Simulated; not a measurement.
# Au4Sn4, PBE0: a self-consistent calculation at fixed positions

Program: an electronic-structure code (development build), plane waves with its own PAW datasets. The cell is a known structure type with other elements put in, at an estimated volume. It was generated, and needn't be a real material.

## Input

Lengths are in Å, energies in eV and positions fractional. Keys for the starting density, mixing and convergence are left out.

```yaml
crystal:
  lattice:
    - [5.40914, 0.0, 0.0]
    - [0.0, 5.40914, 0.0]
    - [0.0, 0.0, 5.40914]
  atoms:
    - { symbol: Au, position: [0.1, 0.1, 0.1] }
    - { symbol: Au, position: [0.4, 0.9, 0.6] }
    - { symbol: Au, position: [0.6, 0.4, 0.9] }
    - { symbol: Au, position: [0.9, 0.6, 0.4] }
    - { symbol: Sn, position: [0.4, 0.4, 0.4] }
    - { symbol: Sn, position: [0.1, 0.6, 0.9] }
    - { symbol: Sn, position: [0.9, 0.1, 0.6] }
    - { symbol: Sn, position: [0.6, 0.9, 0.1] }
kpoints:
  mp_grid: { grid: [2, 2, 2], shift: [0, 0, 0] }
magnetization:
  spin_polarized: false
scf:
  occupations: { method: fermi_dirac }
hamiltonian:
  pseudopotentials: { kind: paw }
  xc: pbe0
basis:
  ecutwfc: 420
```

## Result

The hybrid ran on the mesh above. Its free energy and density were then corrected to a 4×4×4 mesh, by adding the change that a PBE run showed between the two meshes.

- Free energy: -76707.2449 eV per cell, -9588.4056 eV per atom (its zero depends on the PAW datasets)
- Valence electrons: 132
- k-points at the start of the run: 4
- Spin: not polarised

Electrons near each atom are the smooth valence density's integral over a sphere (radii in Å: Au 1.40, Sn 1.40). The spheres may overlap, only waves up to 11 Å⁻¹ are summed, and the values aren't ionic charges.

| Atom | Electrons |
|---|---|
| Au 1 | 17.94 |
| Au 2 | 17.94 |
| Au 3 | 17.94 |
| Au 4 | 17.94 |
| Sn 5 | 12.26 |
| Sn 6 | 12.26 |
| Sn 7 | 12.26 |
| Sn 8 | 12.26 |

Long-wave Fourier components of the smooth valence density, as the integral over the cell of the density times exp(-iG·r), in electrons:

| h k l | d, Å | Re | Im |
|---|---|---|---|
| 0 1 1 | 3.825 | 0.00 | -8.15 |
| 0 1 -1 | 3.825 | 0.00 | -8.15 |
| 1 0 1 | 3.825 | 0.00 | -8.15 |
| 1 0 -1 | 3.825 | 0.00 | 8.15 |
| 1 1 0 | 3.825 | 0.00 | -8.15 |
| 1 -1 0 | 3.825 | 0.00 | -8.15 |
| 1 1 1 | 3.123 | 7.96 | 16.6 |
| 1 1 -1 | 3.123 | 7.96 | -16.6 |
| 1 -1 1 | 3.123 | 7.96 | -16.6 |
| 1 -1 -1 | 3.123 | 7.96 | 16.6 |
| 0 0 2 | 2.705 | 22.2 | 0.00 |
| 0 2 0 | 2.705 | 22.2 | 0.00 |
| 2 0 0 | 2.705 | 22.2 | 0.00 |
| 0 1 2 | 2.419 | 0.00 | -49.0 |

This state isn't known to be the ground state.
